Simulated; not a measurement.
# P2K6, HSE06: a self-consistent calculation at fixed positions

Program: an electronic-structure code (development build), plane waves with its own PAW datasets. The cell is strained, with displaced atoms. It was generated, and needn't be a real material.

## Input

Lengths are in Å, energies in eV and positions fractional. Keys for the starting density, mixing and convergence are left out.

```yaml
crystal:
  lattice:
    - [2.904832, 5.036923, 0.004232]
    - [-2.915118, 5.042861, -0.001036]
    - [0.009302, 0.003258, 10.279422]
  atoms:
    - { symbol: P, position: [0.366041, 0.316746, 0.280834] }
    - { symbol: P, position: [0.661889, 0.703334, 0.784967] }
    - { symbol: K, position: [0.290926, 0.43664, 0.582061] }
    - { symbol: K, position: [0.689241, 0.621088, 0.053873] }
    - { symbol: K, position: [0.294359, 0.358595, 0.889879] }
    - { symbol: K, position: [0.66753, 0.684909, 0.415989] }
    - { symbol: K, position: [0.97379, 0.085618, 0.304888] }
    - { symbol: K, position: [0.938656, 0.021609, 0.734826] }
kpoints:
  mp_grid: { grid: [2, 2, 1], shift: [0, 0, 0] }
magnetization:
  spin_polarized: false
scf:
  occupations: { method: fermi_dirac, width: 0.0979 }
hamiltonian:
  pseudopotentials: { kind: paw }
  xc: hse06
basis:
  ecutwfc: 420
```

## Result

The hybrid ran on the mesh above. Its free energy and density were then corrected to a 4×4×2 mesh, by adding the change that a PBE run showed between the two meshes.

- Free energy: -10745.0600 eV per cell, -1343.1325 eV per atom (its zero depends on the PAW datasets)
- Valence electrons: 64
- k-points at the start of the run: 4
- Spin: not polarised

Electrons near each atom are the smooth valence density's integral over a sphere (radii in Å: P 1.39, K 1.40). The spheres may overlap, only waves up to 11 Å⁻¹ are summed, and the values aren't ionic charges.

| Atom | Electrons |
|---|---|
| P 1 | 4.18 |
| P 2 | 4.26 |
| K 3 | 7.85 |
| K 4 | 7.87 |
| K 5 | 7.84 |
| K 6 | 7.84 |
| K 7 | 7.87 |
| K 8 | 7.86 |

Long-wave Fourier components of the smooth valence density, as its integral over the cell times exp(-iG·r), in electrons:

| h k l | d, Å | Re | Im |
|---|---|---|---|
| 0 0 1 | 10.279 | -3.69 | 2.82 |
| 0 0 2 | 5.140 | -6.02 | 8.97 |
| 0 1 0 | 5.045 | -8.59 | -1.19 |
| 1 1 0 | 5.040 | -2.85 | 0.37 |
| 1 0 0 | 5.036 | -1.24 | 3.26 |
| 0 1 -1 | 4.531 | -2.94 | 1.13 |
| 0 1 1 | 4.526 | -2.34 | -1.22 |
| 1 1 1 | 4.526 | -13.4 | -3.65 |
| 1 0 1 | 4.526 | 2.96 | 2.98 |
| 1 1 -1 | 4.524 | 5.59 | -2.88 |
| 1 0 -1 | 4.519 | -7.29 | 1.13 |
| 0 1 -2 | 3.603 | -17.8 | 3.72 |
| 1 0 2 | 3.600 | -12.0 | -0.34 |
| 1 1 2 | 3.600 | -9.32 | -5.77 |

This state isn't known to be the ground state.
